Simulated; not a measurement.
# Ni4C2, r2SCAN: a self-consistent calculation at fixed positions

Program: an electronic-structure code (development build), plane waves with its own PAW datasets. The cell is a known structure type with other elements put in, at an estimated volume. It was generated, and needn't be a real material.

## Input

Lengths are in Å, energies in eV and positions fractional. Keys for the starting density, mixing and convergence are left out.

```yaml
crystal:
  lattice:
    - [0.0, 3.033041, 3.033041]
    - [3.033041, 0.0, 3.033041]
    - [3.033041, 3.033041, 0.0]
  atoms:
    - { symbol: Ni, position: [0.625, 0.625, 0.625] }
    - { symbol: Ni, position: [0.125, 0.625, 0.625] }
    - { symbol: Ni, position: [0.625, 0.625, 0.125] }
    - { symbol: Ni, position: [0.625, 0.125, 0.625] }
    - { symbol: C, position: [0.0, 0.0, 0.0] }
    - { symbol: C, position: [0.25, 0.25, 0.25] }
kpoints:
  mp_grid: { grid: [5, 5, 5], shift: [0.0, 0.0, 0.0] }
magnetization:
  spin_polarized: false
scf:
  occupations: { method: fermi_dirac, width: 0.0787 }
  lower_state_search: "off"
hamiltonian:
  pseudopotentials: { kind: paw }
  xc: r2scan
basis:
  ecutwfc: 500
```

## Result

- Free energy: -23871.7311 eV per cell, -3978.6218 eV per atom (its zero depends on the PAW datasets)
- Energy extrapolated to zero smearing: -23871.6972 eV per cell
- Valence electrons: 80
- k-points at the start of the run: 10
- Spin: not polarised

Electrons near each atom are the smooth valence density's integral over a sphere (radii in Å: Ni 1.38, C 1.06). The spheres may overlap, only waves up to 11 Å⁻¹ are summed, and the values aren't ionic charges.

| Atom | Electrons |
|---|---|
| Ni 1 | 18.77 |
| Ni 2 | 18.77 |
| Ni 3 | 18.77 |
| Ni 4 | 18.77 |
| C 5 | 3.17 |
| C 6 | 3.17 |

Long-wave Fourier components of the smooth valence density, as its integral over the cell times exp(-iG·r), in electrons:

| h k l | d, Å | Re | Im |
|---|---|---|---|
| 0 1 0 | 3.502 | -18.0 | 18.0 |
| 1 0 0 | 3.502 | -18.0 | 18.0 |
| 0 0 1 | 3.502 | -18.0 | 18.0 |
| 1 1 1 | 3.502 | -18.0 | -18.0 |
| 0 1 -1 | 2.145 | 2.57 | 0.00 |
| 1 0 -1 | 2.145 | 2.57 | 0.00 |
| 1 1 2 | 2.145 | 2.57 | 0.00 |
| 1 2 1 | 2.145 | 2.57 | 0.00 |
| 1 -1 0 | 2.145 | 2.57 | 0.00 |
| 2 1 1 | 2.145 | 2.57 | 0.00 |
| 0 2 1 | 1.829 | 14.5 | 14.5 |
| 2 0 1 | 1.829 | 14.5 | 14.5 |
| 0 1 2 | 1.829 | 14.5 | 14.5 |
| 1 0 2 | 1.829 | 14.5 | 14.5 |

This state isn't known to be the ground state.
